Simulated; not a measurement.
# FeCl2, PBE0: a self-consistent calculation at fixed positions

Program: an electronic-structure code (development build), plane waves with its own PAW datasets. The cell is a known structure type with other elements put in, at an estimated volume. It was generated, and needn't be a real material.

## Input

Lengths are in Å, energies in eV and positions fractional. Keys for the starting density, mixing and convergence are left out.

```yaml
crystal:
  lattice:
    - [3.599239, 0.0, 0.0]
    - [-1.799619, 3.117034, 0.0]
    - [0.0, 0.0, 5.937981]
  atoms:
    - { symbol: Fe, position: [0.0, 0.0, 0.0], spin: 4.0 }
    - { symbol: Cl, position: [0.33333, 0.66667, 0.25] }
    - { symbol: Cl, position: [0.66667, 0.33333, 0.75] }
kpoints:
  mp_grid: { grid: [6, 6, 3], shift: [0, 0, 0] }
magnetization:
  spin_polarized: true
scf:
  occupations: { method: gaussian, width: 0.0979 }
hamiltonian:
  pseudopotentials: { kind: paw }
  xc: pbe0
basis:
  ecutwfc: 420
```

## Result

- Free energy: -6643.5782 eV per cell, -2214.5261 eV per atom (its zero depends on the PAW datasets)
- Energy extrapolated to zero smearing: -6643.5782 eV per cell
- Valence electrons: 30
- k-points at the start of the run: 17
- Spin: collinear
- Total spin moment of the cell: about 4.0 μB

Electrons near each atom are the smooth valence density's integral over a sphere (radii in Å: Fe 1.40, Cl 1.28). The spheres may overlap, only waves up to 11 Å⁻¹ are summed, and the values aren't ionic charges. The spin moments are the program's own, from other spheres that don't overlap.

| Atom | Electrons | Spin moment, μB |
|---|---|---|
| Fe 1 | 14.88 | 3.67 |
| Cl 2 | 6.25 | 0.09 |
| Cl 3 | 6.25 | 0.09 |

Long-wave Fourier components of the smooth valence density, as the integral over the cell of the density times exp(-iG·r), in electrons:

| h k l | d, Å | Re | Im |
|---|---|---|---|
| 0 0 1 | 5.938 | 14.2 | 0.00 |
| 0 1 0 | 3.117 | 7.74 | 0.00 |
| 1 0 0 | 3.117 | 7.74 | 0.00 |
| 1 -1 0 | 3.117 | 7.79 | 0.00 |
| 0 0 2 | 2.969 | 4.36 | 0.00 |
| 0 1 1 | 2.760 | 16.1 | 0.00 |
| 0 1 -1 | 2.760 | 5.33 | 0.00 |
| 1 0 1 | 2.760 | 5.33 | 0.00 |
| 1 0 -1 | 2.760 | 16.1 | 0.00 |
| 1 -1 1 | 2.760 | 16.0 | 0.00 |
| 1 -1 -1 | 2.760 | 5.45 | 0.00 |
| 0 1 2 | 2.150 | 11.0 | 0.00 |
| 0 1 -2 | 2.150 | 10.7 | 0.00 |
| 1 0 2 | 2.150 | 10.7 | 0.00 |

This state isn't known to be the ground state.
